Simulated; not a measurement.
# Rh4Tm2, a composed functional: a self-consistent calculation at fixed positions

Program: an electronic-structure code (development build), plane waves with its own PAW datasets. The cell is a known structure type with other elements put in, at an estimated volume. It was generated, and needn't be a real material.

## Input

Lengths are in Å, energies in eV and positions fractional. Keys for the starting density, mixing and convergence are left out.

```yaml
crystal:
  lattice:
    - [0.0, 3.806448, 3.806448]
    - [3.806448, 0.0, 3.806448]
    - [3.806448, 3.806448, 0.0]
  atoms:
    - { symbol: Rh, position: [0.625, 0.625, 0.625] }
    - { symbol: Rh, position: [0.125, 0.625, 0.625] }
    - { symbol: Rh, position: [0.625, 0.625, 0.125] }
    - { symbol: Rh, position: [0.625, 0.125, 0.625] }
    - { symbol: Tm, position: [0.0, 0.0, 0.0] }
    - { symbol: Tm, position: [0.25, 0.25, 0.25] }
kpoints:
  mp_grid: { grid: [3, 3, 3], shift: [0, 0, 0] }
magnetization:
  spin_polarized: false
scf:
  occupations: { method: fermi_dirac, width: 0.0114 }
hamiltonian:
  pseudopotentials: { kind: paw }
  xc:
    exchange: pbe
    correlation: pbe
    exx: { coeff: 0.453, omega: 0.257 }
basis:
  ecutwfc: 420
```

## Result

The hybrid ran on the mesh above. Its free energy and density were then corrected to a 4×4×4 mesh, by adding the change that a PBE run showed between the two meshes.

- Free energy: -51446.9560 eV per cell, -8574.4927 eV per atom (its zero depends on the PAW datasets)
- Valence electrons: 114
- Spin: not polarised

Electrons near each atom are the smooth valence density's integral over a sphere (radii in Å: Rh 1.40, Tm 1.40). The spheres may overlap, only waves up to 11 Å⁻¹ are summed, and the values aren't ionic charges.

| Atom | Electrons |
|---|---|
| Rh 1 | 16.43 |
| Rh 2 | 16.43 |
| Rh 3 | 16.43 |
| Rh 4 | 16.43 |
| Tm 5 | 20.58 |
| Tm 6 | 20.58 |

Long-wave Fourier components of the smooth valence density, as its integral over the cell times exp(-iG·r), in electrons:

| h k l | d, Å | Re | Im |
|---|---|---|---|
| 0 0 1 | 4.395 | -0.74 | 0.74 |
| 0 1 0 | 4.395 | -0.74 | 0.74 |
| 1 0 0 | 4.395 | -0.74 | 0.74 |
| 1 1 1 | 4.395 | -0.74 | -0.74 |
| 0 1 -1 | 2.692 | 28.9 | 0.00 |
| 1 0 -1 | 2.692 | 28.9 | 0.00 |
| 1 1 2 | 2.692 | 28.9 | 0.00 |
| 1 2 1 | 2.692 | 28.9 | 0.00 |
| 1 -1 0 | 2.692 | 28.9 | 0.00 |
| 2 1 1 | 2.692 | 28.9 | 0.00 |
| 0 1 2 | 2.295 | 24.4 | 24.4 |
| 0 2 1 | 2.295 | 24.4 | 24.4 |
| 1 0 2 | 2.295 | 24.5 | 24.5 |
| 1 1 -1 | 2.295 | 24.4 | -24.4 |

This state isn't known to be the ground state.
